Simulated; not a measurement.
# Sb4Cu2Fe4, r2SCAN: a self-consistent calculation at fixed positions

Program: an electronic-structure code (development build), plane waves with its own PAW datasets. The cell is a known structure type with other elements put in, at an estimated volume. It was generated, and needn't be a real material.

## Input

Lengths are in Å, energies in eV and positions fractional. Keys for the starting density, mixing and convergence are left out.

```yaml
crystal:
  lattice:
    - [5.498045, 0.0, 0.0]
    - [0.0, 4.38474, 0.0]
    - [0.0, 0.0, 7.484984]
  atoms:
    - { symbol: Sb, position: [0.25, 0.5, 0.803] }
    - { symbol: Sb, position: [0.75, 0.5, 0.197] }
    - { symbol: Cu, position: [0.0, 0.0, 0.0] }
    - { symbol: Cu, position: [0.5, 0.0, 0.0] }
    - { symbol: Fe, position: [0.25, 0.5, 0.154] }
    - { symbol: Fe, position: [0.75, 0.5, 0.846] }
    - { symbol: Fe, position: [0.0, 0.5, 0.5] }
    - { symbol: Fe, position: [0.5, 0.5, 0.5] }
    - { symbol: Sb, position: [0.25, 0.0, 0.374] }
    - { symbol: Sb, position: [0.75, 0.0, 0.626] }
kpoints:
  mp_grid: { grid: [4, 4, 3], shift: [0.0, 0.5, 0.0] }
magnetization:
  spin_polarized: false
scf:
  occupations: { method: fermi_dirac }
  lower_state_search: "off"
hamiltonian:
  pseudopotentials: { kind: paw }
  xc: r2scan
basis:
  ecutwfc: 500
```

## Result

- Free energy: -57197.0015 eV per cell, -5719.7002 eV per atom (its zero depends on the PAW datasets)
- Energy extrapolated to zero smearing: -57196.8189 eV per cell
- Valence electrons: 162
- k-points at the start of the run: 12
- Spin: not polarised

Electrons near each atom are the smooth valence density's integral over a sphere (radii in Å: Sb 1.40, Cu 1.40, Fe 1.40). The spheres may overlap, only waves up to 11 Å⁻¹ are summed, and the values aren't ionic charges.

| Atom | Electrons |
|---|---|
| Sb 1 | 13.12 |
| Sb 2 | 13.12 |
| Cu 3 | 18.32 |
| Cu 4 | 18.32 |
| Fe 5 | 15.54 |
| Fe 6 | 15.54 |
| Fe 7 | 15.68 |
| Fe 8 | 15.68 |
| Sb 9 | 13.11 |
| Sb 10 | 13.11 |

Long-wave Fourier components of the smooth valence density, as its integral over the cell times exp(-iG·r), in electrons:

| h k l | d, Å | Re | Im |
|---|---|---|---|
| 0 0 1 | 7.485 | 13.0 | 0.00 |
| 1 0 1 | 4.431 | -17.1 | 0.00 |
| 1 0 -1 | 4.431 | 17.1 | 0.00 |
| 0 1 0 | 4.385 | -21.0 | 0.00 |
| 0 1 1 | 3.783 | 21.5 | 0.00 |
| 0 1 -1 | 3.783 | 21.5 | 0.00 |
| 0 0 2 | 3.743 | 31.7 | 0.00 |
| 1 1 1 | 3.117 | -11.0 | 0.00 |
| 1 1 -1 | 3.117 | 11.0 | 0.00 |
| 1 -1 1 | 3.117 | -11.0 | 0.00 |
| 1 -1 -1 | 3.117 | 11.0 | 0.00 |
| 1 0 2 | 3.094 | 7.44 | 0.00 |
| 1 0 -2 | 3.094 | -7.44 | 0.00 |
| 0 1 2 | 2.847 | 27.3 | 0.00 |

This state isn't known to be the ground state.
